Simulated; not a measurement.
# Hg10Na5, a composed functional: a self-consistent calculation at fixed positions

Program: an electronic-structure code (development build), plane waves with its own PAW datasets. The cell is a slab in vacuum. It was generated, and needn't be a real material.

## Input

Lengths are in Å, energies in eV and positions fractional. Keys for the starting density, mixing and convergence are left out.

```yaml
crystal:
  lattice:
    - [3.235865, 0.0, 0.0]
    - [0.057273, 5.075067, 0.0]
    - [0.0, 0.0, 36.96369376]
  atoms:
    - { symbol: Hg, position: [0.474486, 0.439693, 0.22995537] }
    - { symbol: Hg, position: [0.489281, 0.907333, 0.35618257] }
    - { symbol: Hg, position: [0.49633, 0.378782, 0.46198421] }
    - { symbol: Hg, position: [0.651701, 0.884891, 0.57916985] }
    - { symbol: Hg, position: [0.601859, 0.374864, 0.6990594] }
    - { symbol: Hg, position: [0.49341, 0.88297, 0.26594258] }
    - { symbol: Hg, position: [0.508787, 0.402545, 0.38236603] }
    - { symbol: Hg, position: [0.492328, 0.905497, 0.50514197] }
    - { symbol: Hg, position: [0.520159, 0.348566, 0.61681241] }
    - { symbol: Hg, position: [0.565482, 0.821482, 0.72632199] }
    - { symbol: Na, position: [0.997637, 0.335745, 0.30114577] }
    - { symbol: Na, position: [0.002107, 0.843342, 0.42082928] }
    - { symbol: Na, position: [0.068618, 0.383633, 0.5498765] }
    - { symbol: Na, position: [0.122006, 0.88969, 0.66205419] }
    - { symbol: Na, position: [0.121882, 0.346806, 0.77004463] }
kpoints:
  mp_grid: { grid: [6, 4, 1], shift: [0.5, 0.0, 0.0] }
magnetization:
  spin_polarized: false
scf:
  occupations: { method: cold, width: 0.0325 }
  lower_state_search: "off"
hamiltonian:
  pseudopotentials: { kind: paw }
  xc: { exchange: r2scan, correlation: pbe }
efield:
  axis: 3
  dipole_correction: true
basis:
  ecutwfc: 500
```

## Result

- Free energy: -145703.6127 eV per cell, -9713.5742 eV per atom (its zero depends on the PAW datasets)
- Energy extrapolated to zero smearing: -145703.6114 eV per cell
- Valence electrons: 245
- k-points at the start of the run: 12
- Spin: not polarised

Electrons near each atom are the smooth valence density's integral over a sphere (radii in Å: Hg 1.40, Na 1.40). The spheres may overlap, only waves up to 11 Å⁻¹ are summed, and the values aren't ionic charges.

| Atom | Electrons |
|---|---|
| Hg 1 | 18.60 |
| Hg 2 | 18.66 |
| Hg 3 | 18.57 |
| Hg 4 | 18.64 |
| Hg 5 | 18.72 |
| Hg 6 | 18.62 |
| Hg 7 | 18.67 |
| Hg 8 | 18.59 |
| Hg 9 | 18.62 |
| Hg 10 | 18.71 |
| Na 11 | 8.26 |
| Na 12 | 8.32 |
| Na 13 | 8.31 |
| Na 14 | 8.32 |
| Na 15 | 8.22 |

Long-wave Fourier components of the smooth valence density, as its integral over the cell times exp(-iG·r), in electrons:

| h k l | d, Å | Re | Im |
|---|---|---|---|
| 0 0 1 | 36.964 | -130 | -4.76 |
| 0 0 2 | 18.482 | -33.6 | -6.31 |
| 0 0 3 | 12.321 | 35.0 | 4.41 |
| 0 0 4 | 9.241 | 27.1 | 11.5 |
| 0 0 5 | 7.393 | -4.05 | 0.15 |
| 0 0 6 | 6.161 | -34.6 | -26.7 |
| 0 0 7 | 5.280 | 2.38 | 10.8 |
| 0 1 0 | 5.075 | -6.61 | -3.56 |
| 0 1 1 | 5.028 | -2.36 | 1.93 |
| 0 1 -1 | 5.028 | -8.94 | 0.50 |
| 0 1 2 | 4.894 | 9.35 | 1.40 |
| 0 1 -2 | 4.894 | 14.7 | -2.69 |
| 0 1 3 | 4.693 | 1.02 | 9.54 |
| 0 1 -3 | 4.693 | 5.46 | -10.0 |

This state isn't known to be the ground state.
